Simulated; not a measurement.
# Nb3Mn3Si3, r2SCAN: a self-consistent calculation at fixed positions

Program: an electronic-structure code (development build), plane waves with its own PAW datasets. The cell is strained, with displaced atoms. It was generated, and needn't be a real material.

## Input

Lengths are in Å, energies in eV and positions fractional. Keys for the starting density, mixing and convergence are left out.

```yaml
crystal:
  lattice:
    - [6.429814, -0.013491, 0.081938]
    - [-3.226591, 5.638983, -0.095437]
    - [0.045375, -0.034829, 3.667089]
  atoms:
    - { symbol: Nb, position: [0.614811, 0.000844, 0.532577] }
    - { symbol: Nb, position: [0.412651, 0.448975, 0.546133] }
    - { symbol: Nb, position: [0.024402, 0.589326, 0.564159] }
    - { symbol: Mn, position: [0.207471, 0.967362, 0.985766] }
    - { symbol: Mn, position: [0.751049, 0.73348, 0.996438] }
    - { symbol: Mn, position: [0.991066, 0.249555, 0.03162] }
    - { symbol: Si, position: [0.324901, 0.67304, 0.977786] }
    - { symbol: Si, position: [0.697762, 0.373114, 0.996079] }
    - { symbol: Si, position: [0.980947, 0.025998, 0.581151] }
kpoints:
  mp_grid: { grid: [3, 3, 5], shift: [0.5, 0.0, 0.5] }
magnetization:
  spin_polarized: false
scf:
  occupations: { method: gaussian, width: 0.0658 }
  lower_state_search: "off"
hamiltonian:
  pseudopotentials: { kind: paw }
  xc: r2scan
basis:
  ecutwfc: 500
```

## Result

- Free energy: -27319.9356 eV per cell, -3035.5484 eV per atom (its zero depends on the PAW datasets)
- Energy extrapolated to zero smearing: -27319.9259 eV per cell
- Valence electrons: 96
- k-points at the start of the run: 23
- Spin: not polarised

Electrons near each atom are the smooth valence density's integral over a sphere (radii in Å: Nb 1.40, Mn 1.40, Si 1.40). The spheres may overlap, only waves up to 11 Å⁻¹ are summed, and the values aren't ionic charges.

| Atom | Electrons |
|---|---|
| Nb 1 | 11.39 |
| Nb 2 | 11.36 |
| Nb 3 | 11.54 |
| Mn 4 | 14.73 |
| Mn 5 | 15.04 |
| Mn 6 | 15.07 |
| Si 7 | 4.18 |
| Si 8 | 3.88 |
| Si 9 | 4.26 |

Long-wave Fourier components of the smooth valence density, as its integral over the cell times exp(-iG·r), in electrons:

| h k l | d, Å | Re | Im |
|---|---|---|---|
| 0 1 0 | 5.631 | 2.83 | 4.95 |
| 1 -1 0 | 5.592 | 5.84 | 4.30 |
| 1 0 0 | 5.574 | 11.1 | 1.58 |
| 0 0 1 | 3.666 | 13.2 | 7.62 |
| 1 -2 0 | 3.247 | -19.7 | -9.36 |
| 1 1 0 | 3.236 | -7.55 | -7.07 |
| 2 -1 0 | 3.214 | -17.7 | 4.56 |
| 1 -1 1 | 3.111 | 15.5 | -6.06 |
| 0 1 -1 | 3.099 | 15.2 | 2.82 |
| 1 0 1 | 3.080 | 17.2 | -0.43 |
| 0 1 1 | 3.046 | 8.27 | -0.02 |
| 1 0 -1 | 3.046 | 14.4 | 2.27 |
| 1 -1 -1 | 3.023 | 10.4 | -4.36 |
| 0 2 0 | 2.816 | 3.71 | -0.36 |

This state isn't known to be the ground state.
